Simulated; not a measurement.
# Cu2, PBE: a self-consistent calculation at fixed positions

Program: an electronic-structure code (development build), plane waves with its own PAW datasets. The system is an isolated atom, molecule or cluster in a periodic box.

## Input

Lengths are in Å, energies in eV and positions fractional. Keys for the starting density, mixing and convergence are left out.

```yaml
crystal:
  lattice:
    - [9.834006, 0.0, 0.0]
    - [0.0, 9.249467, 0.0]
    - [0.0, 0.0, 8.919864]
  atoms:
    - { symbol: Cu, position: [0.950429, 0.625872, 0.584863] }
    - { symbol: Cu, position: [0.067468, 0.896818, 0.519919] }
kpoints:
  mp_grid: { grid: [1, 1, 1], shift: [0.0, 0.0, 0.0] }
magnetization:
  spin_polarized: false
scf:
  occupations: { method: fermi_dirac }
  lower_state_search: "off"
hamiltonian:
  pseudopotentials: { kind: paw }
  xc: pbe
basis:
  ecutwfc: 420
```

## Result

- Free energy: -13244.9017 eV per cell, -6622.4509 eV per atom (its zero depends on the PAW datasets)
- Energy extrapolated to zero smearing: -13244.8971 eV per cell
- Valence electrons: 38
- k-points at the start of the run: 1
- Spin: not polarised

Electrons near each atom are the smooth valence density's integral over a sphere (radii in Å: Cu 1.40). The spheres may overlap, only waves up to 11 Å⁻¹ are summed, and the values aren't ionic charges.

| Atom | Electrons |
|---|---|
| Cu 1 | 17.93 |
| Cu 2 | 17.93 |

Long-wave Fourier components of the smooth valence density, as its integral over the cell times exp(-iG·r), in electrons:

| h k l | d, Å | Re | Im |
|---|---|---|---|
| 1 0 0 | 9.834 | 34.4 | -1.93 |
| 0 1 0 | 9.249 | 1.74 | 24.3 |
| 0 0 1 | 8.920 | -33.9 | 11.6 |
| 1 1 0 | 6.737 | 1.60 | 12.5 |
| 1 -1 0 | 6.737 | 0.48 | -31.6 |
| 1 0 1 | 6.607 | -32.5 | 13.2 |
| 1 0 -1 | 6.607 | -28.9 | -8.09 |
| 0 1 1 | 6.421 | -11.1 | -26.1 |
| 0 1 -1 | 6.421 | 4.52 | -17.1 |
| 1 1 1 | 5.376 | -8.11 | -16.5 |
| 1 1 -1 | 5.376 | 1.08 | -5.28 |
| 1 -1 1 | 5.376 | 8.27 | 25.4 |
| 1 -1 -1 | 5.376 | -11.2 | 31.2 |
| 2 0 0 | 4.917 | 25.1 | -2.84 |

This state isn't known to be the ground state.
